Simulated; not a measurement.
# NiO4In2P, a composed functional: a self-consistent calculation at fixed positions

Program: an electronic-structure code (development build), plane waves with its own PAW datasets. The cell is a crystal's, with a point defect. It was generated, and needn't be a real material.

## Input

Lengths are in Å, energies in eV and positions fractional. Keys for the starting density, mixing and convergence are left out.

```yaml
crystal:
  lattice:
    - [0.086395, 4.044656, 0.034043]
    - [3.983379, 0.086395, -0.051271]
    - [2.113147, 2.013562, -6.130195]
  atoms:
    - { symbol: Ni, position: [0.008476, 0.99719, 0.999091] }
    - { symbol: O, position: [0.504602, 0.989616, 0.997388] }
    - { symbol: O, position: [0.001699, 0.503405, 0.999994] }
    - { symbol: In, position: [0.347916, 0.349964, 0.294103] }
    - { symbol: In, position: [0.651542, 0.638238, 0.709761] }
    - { symbol: O, position: [0.759781, 0.251169, 0.498851] }
    - { symbol: O, position: [0.237119, 0.743562, 0.50434] }
    - { symbol: P, position: [0.183202, 0.016163, 0.647121] }
kpoints:
  mp_grid: { grid: [3, 3, 2], shift: [0, 0, 0] }
magnetization:
  spin_polarized: false
scf:
  occupations: { method: fermi_dirac }
hamiltonian:
  pseudopotentials: { kind: paw }
  xc: { preset: r2scan0, exx: 0.161 }
basis:
  ecutwfc: 500
```

## Result

The hybrid ran on the mesh above. Its free energy and density were then corrected to a 5×5×3 mesh, by adding the change that an r2SCAN run showed between the two meshes.

- Free energy: -20090.4889 eV per cell, -2511.3111 eV per atom (its zero depends on the PAW datasets)
- Valence electrons: 73
- k-points at the start of the run: 10
- Spin: not polarised

Electrons near each atom are the smooth valence density's integral over a sphere (radii in Å: Ni 1.38, O 0.95, In 1.40, P 1.39). The spheres may overlap, only waves up to 11 Å⁻¹ are summed, and the values aren't ionic charges.

| Atom | Electrons |
|---|---|
| Ni 1 | 17.90 |
| O 2 | 5.59 |
| O 3 | 5.61 |
| In 4 | 11.38 |
| In 5 | 11.42 |
| O 6 | 5.62 |
| O 7 | 5.87 |
| P 8 | 5.78 |

Long-wave Fourier components of the smooth valence density, as its integral over the cell times exp(-iG·r), in electrons:

| h k l | d, Å | Re | Im |
|---|---|---|---|
| 0 0 1 | 6.119 | 8.61 | 3.47 |
| 1 0 0 | 3.858 | 6.25 | -3.10 |
| 1 0 1 | 3.817 | 4.27 | 1.61 |
| 0 1 1 | 3.814 | 2.96 | 2.99 |
| 0 1 0 | 3.756 | 6.19 | -0.04 |
| 0 0 2 | 3.060 | 18.2 | -1.14 |
| 1 1 1 | 2.899 | 11.4 | 1.00 |
| 1 0 -1 | 2.897 | 24.6 | 0.01 |
| 0 1 2 | 2.887 | 26.1 | -0.47 |
| 1 0 2 | 2.846 | 25.1 | -1.11 |
| 0 1 -1 | 2.812 | 25.6 | 0.05 |
| 1 -1 0 | 2.776 | 10.8 | -2.17 |
| 1 1 2 | 2.626 | 8.24 | -0.31 |
| 1 1 0 | 2.614 | 9.08 | -1.66 |

This state isn't known to be the ground state.
